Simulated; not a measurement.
# La4Fe4As4O4, a composed functional: a self-consistent calculation at fixed positions

Program: an electronic-structure code (development build), plane waves with its own PAW datasets. The cell is a slab in vacuum. It was generated, and needn't be a real material.

## Input

Lengths are in Å, energies in eV and positions fractional. Keys for the starting density, mixing and convergence are left out.

```yaml
crystal:
  lattice:
    - [4.044643, 0.0, 0.0]
    - [-0.159873, 3.946969, 0.0]
    - [0.0, 0.0, 26.017003]
  atoms:
    - { symbol: La, position: [0.247546, 0.293797, 0.024609] }
    - { symbol: La, position: [0.185115, 0.207141, 0.354453] }
    - { symbol: La, position: [0.723828, 0.751424, 0.2636] }
    - { symbol: La, position: [0.662957, 0.716306, 0.597368] }
    - { symbol: Fe, position: [0.745895, 0.259472, 0.142745] }
    - { symbol: Fe, position: [0.666168, 0.251854, 0.473796] }
    - { symbol: Fe, position: [0.221047, 0.723693, 0.140649] }
    - { symbol: Fe, position: [0.172477, 0.720347, 0.474553] }
    - { symbol: As, position: [0.215467, 0.267484, 0.19521] }
    - { symbol: As, position: [0.161151, 0.233607, 0.528813] }
    - { symbol: As, position: [0.698528, 0.741772, 0.089044] }
    - { symbol: As, position: [0.66696, 0.730588, 0.426254] }
    - { symbol: O, position: [0.684451, 0.227864, 0.301703] }
    - { symbol: O, position: [0.604028, 0.231231, 0.644914] }
    - { symbol: O, position: [0.230438, 0.719001, 0.305894] }
    - { symbol: O, position: [0.128053, 0.711275, 0.6398] }
kpoints:
  mp_grid: { grid: [5, 5, 1], shift: [0.0, 0.0, 0.0] }
magnetization:
  spin_polarized: false
scf:
  occupations: { method: fermi_dirac }
  lower_state_search: "off"
hamiltonian:
  pseudopotentials: { kind: paw }
  xc: { exchange: { pbe: 0.66, slater: 0.34 }, correlation: pbe }
basis:
  ecutwfc: 420
```

## Result

- Free energy: -63990.5824 eV per cell, -3999.4114 eV per atom (its zero depends on the PAW datasets)
- Energy extrapolated to zero smearing: -63990.2778 eV per cell
- Valence electrons: 192
- k-points at the start of the run: 13
- Spin: not polarised

Electrons near each atom are the smooth valence density's integral over a sphere (radii in Å: La 1.40, Fe 1.40, As 1.40, O 0.95). The spheres may overlap, only waves up to 11 Å⁻¹ are summed, and the values aren't ionic charges.

| Atom | Electrons |
|---|---|
| La 1 | 8.14 |
| La 2 | 8.28 |
| La 3 | 8.50 |
| La 4 | 8.41 |
| Fe 5 | 15.77 |
| Fe 6 | 15.84 |
| Fe 7 | 15.80 |
| Fe 8 | 15.81 |
| As 9 | 14.28 |
| As 10 | 14.17 |
| As 11 | 14.28 |
| As 12 | 14.41 |
| O 13 | 5.74 |
| O 14 | 5.39 |
| O 15 | 5.72 |
| O 16 | 5.43 |

Long-wave Fourier components of the smooth valence density, as the integral over the cell of the density times exp(-iG·r), in electrons:

| h k l | d, Å | Re | Im |
|---|---|---|---|
| 0 0 1 | 26.017 | -38.9 | -72.5 |
| 0 0 2 | 13.008 | 29.2 | -42.0 |
| 0 0 3 | 8.672 | -40.1 | -20.1 |
| 0 0 4 | 6.504 | -9.66 | 12.8 |
| 0 0 5 | 5.203 | -23.1 | -8.57 |
| 0 0 6 | 4.336 | 27.2 | 43.8 |
| 1 0 0 | 4.041 | -2.90 | -1.35 |
| 1 0 1 | 3.993 | 0.01 | 0.28 |
| 1 0 -1 | 3.993 | 0.97 | 0.07 |
| 0 1 0 | 3.947 | -9.74 | 0.09 |
| 0 1 1 | 3.902 | -1.53 | 3.10 |
| 0 1 -1 | 3.902 | -0.66 | -3.14 |
| 1 0 2 | 3.859 | -3.13 | -0.89 |
| 1 0 -2 | 3.859 | 0.75 | 4.77 |

This state isn't known to be the ground state. Spin polarisation was switched off, and a magnetic state may lie much lower.
